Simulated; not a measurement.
# Sr2S2Cu2F2, PBE: a self-consistent calculation at fixed positions

Program: an electronic-structure code (development build), plane waves with its own PAW datasets. The cell matches entry 1528746 of the Crystallography Open Database, at 1.040 times its volume per atom.

## Input

Lengths are in Å, energies in eV and positions fractional. Keys for the starting density, mixing and convergence are left out.

```yaml
crystal:
  lattice:
    - [4.008396, 0.0, 0.0]
    - [0.0, 4.008396, 0.0]
    - [0.0, 0.0, 8.773685]
  atoms:
    - { symbol: Sr, position: [0.25, 0.25, 0.1677] }
    - { symbol: Sr, position: [0.75, 0.75, 0.8323] }
    - { symbol: S, position: [0.25, 0.25, 0.6648] }
    - { symbol: S, position: [0.75, 0.75, 0.3352] }
    - { symbol: Cu, position: [0.25, 0.75, 0.0] }
    - { symbol: Cu, position: [0.75, 0.25, 0.0] }
    - { symbol: F, position: [0.25, 0.75, 0.5] }
    - { symbol: F, position: [0.75, 0.25, 0.5] }
kpoints:
  mp_grid: { grid: [5, 5, 2], shift: [0.0, 0.0, 0.0] }
magnetization:
  spin_polarized: false
scf:
  occupations: { method: fermi_dirac }
  lower_state_search: "off"
hamiltonian:
  pseudopotentials: { kind: paw }
  xc: pbe
basis:
  ecutwfc: 420
```

## Result

- Free energy: -23751.2594 eV per cell, -2968.9074 eV per atom (its zero depends on the PAW datasets)
- Energy extrapolated to zero smearing: -23751.0823 eV per cell
- Valence electrons: 84
- k-points at the start of the run: 12
- Spin: not polarised

Electrons near each atom are the smooth valence density's integral over a sphere (radii in Å: Sr 1.40, S 1.32, Cu 1.40, F 0.96). The spheres may overlap, only waves up to 11 Å⁻¹ are summed, and the values aren't ionic charges.

| Atom | Electrons |
|---|---|
| Sr 1 | 8.39 |
| Sr 2 | 8.39 |
| S 3 | 4.90 |
| S 4 | 4.90 |
| Cu 5 | 18.69 |
| Cu 6 | 18.69 |
| F 7 | 6.53 |
| F 8 | 6.53 |

Long-wave Fourier components of the smooth valence density, as its integral over the cell times exp(-iG·r), in electrons:

| h k l | d, Å | Re | Im |
|---|---|---|---|
| 0 0 1 | 8.774 | 26.2 | 0.00 |
| 0 0 2 | 4.387 | 35.1 | 0.00 |
| 0 1 1 | 3.646 | -3.98 | 0.00 |
| 0 1 -1 | 3.646 | 3.98 | 0.00 |
| 1 0 1 | 3.646 | -3.98 | 0.00 |
| 1 0 -1 | 3.646 | 3.98 | 0.00 |
| 0 1 2 | 2.959 | -12.1 | 0.00 |
| 0 1 -2 | 2.959 | 12.1 | 0.00 |
| 1 0 2 | 2.959 | -12.1 | 0.00 |
| 1 0 -2 | 2.959 | 12.1 | 0.00 |
| 0 0 3 | 2.925 | 13.9 | 0.00 |
| 1 1 0 | 2.834 | 25.8 | 0.00 |
| 1 -1 0 | 2.834 | -25.8 | 0.00 |
| 1 1 1 | 2.697 | 15.4 | 0.00 |

This state isn't known to be the ground state.
